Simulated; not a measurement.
# Ag2Sb2Ba2, r2SCAN: a self-consistent calculation at fixed positions

Program: an electronic-structure code (development build), plane waves with its own PAW datasets. The cell is strained, with displaced atoms. It was generated, and needn't be a real material.

## Input

Lengths are in Å, energies in eV and positions fractional. Keys for the starting density, mixing and convergence are left out.

```yaml
crystal:
  lattice:
    - [2.597451, 4.294771, 0.008516]
    - [-2.522325, 4.251397, 0.011697]
    - [-0.006036, 0.02214, 9.442124]
  atoms:
    - { symbol: Ag, position: [0.992977, 0.99206, 0.003305] }
    - { symbol: Ag, position: [0.99127, 0.987717, 0.490659] }
    - { symbol: Sb, position: [0.332844, 0.330995, 0.762658] }
    - { symbol: Sb, position: [0.671232, 0.646069, 0.270845] }
    - { symbol: Ba, position: [0.323726, 0.350448, 0.253584] }
    - { symbol: Ba, position: [0.648648, 0.655807, 0.739887] }
kpoints:
  mp_grid: { grid: [4, 4, 2], shift: [0.5, 0.5, 0.5] }
magnetization:
  spin_polarized: false
scf:
  occupations: { method: fermi_dirac, width: 0.0707 }
  lower_state_search: "off"
hamiltonian:
  pseudopotentials: { kind: paw }
  xc: r2scan
basis:
  ecutwfc: 500
```

## Result

- Free energy: -40133.2777 eV per cell, -6688.8796 eV per atom (its zero depends on the PAW datasets)
- Energy extrapolated to zero smearing: -40133.2727 eV per cell
- Valence electrons: 88
- k-points at the start of the run: 16
- Spin: not polarised

Electrons near each atom are the smooth valence density's integral over a sphere (radii in Å: Ag 1.40, Sb 1.40, Ba 1.40). The spheres may overlap, only waves up to 11 Å⁻¹ are summed, and the values aren't ionic charges.

| Atom | Electrons |
|---|---|
| Ag 1 | 17.83 |
| Ag 2 | 17.85 |
| Sb 3 | 13.27 |
| Sb 4 | 13.27 |
| Ba 5 | 7.55 |
| Ba 6 | 7.54 |

Long-wave Fourier components of the smooth valence density, as the integral over the cell of the density times exp(-iG·r), in electrons:

| h k l | d, Å | Re | Im |
|---|---|---|---|
| 0 0 1 | 9.442 | -1.45 | -1.37 |
| 0 0 2 | 4.721 | -3.97 | 5.73 |
| 1 0 0 | 4.425 | 13.9 | 1.15 |
| 0 1 0 | 4.358 | 11.9 | 1.20 |
| 1 1 0 | 4.273 | 15.7 | 2.56 |
| 1 0 1 | 4.009 | 10.8 | -4.56 |
| 1 0 -1 | 4.005 | -9.77 | -0.12 |
| 0 1 1 | 3.962 | 10.5 | -2.21 |
| 0 1 -1 | 3.952 | -9.01 | -2.73 |
| 1 1 1 | 3.900 | -9.29 | -0.05 |
| 1 1 -1 | 3.886 | 10.1 | 3.35 |
| 1 0 2 | 3.231 | 39.1 | 1.09 |
| 1 0 -2 | 3.227 | 39.8 | 2.39 |
| 0 1 2 | 3.208 | 40.6 | 1.51 |

This state isn't known to be the ground state.
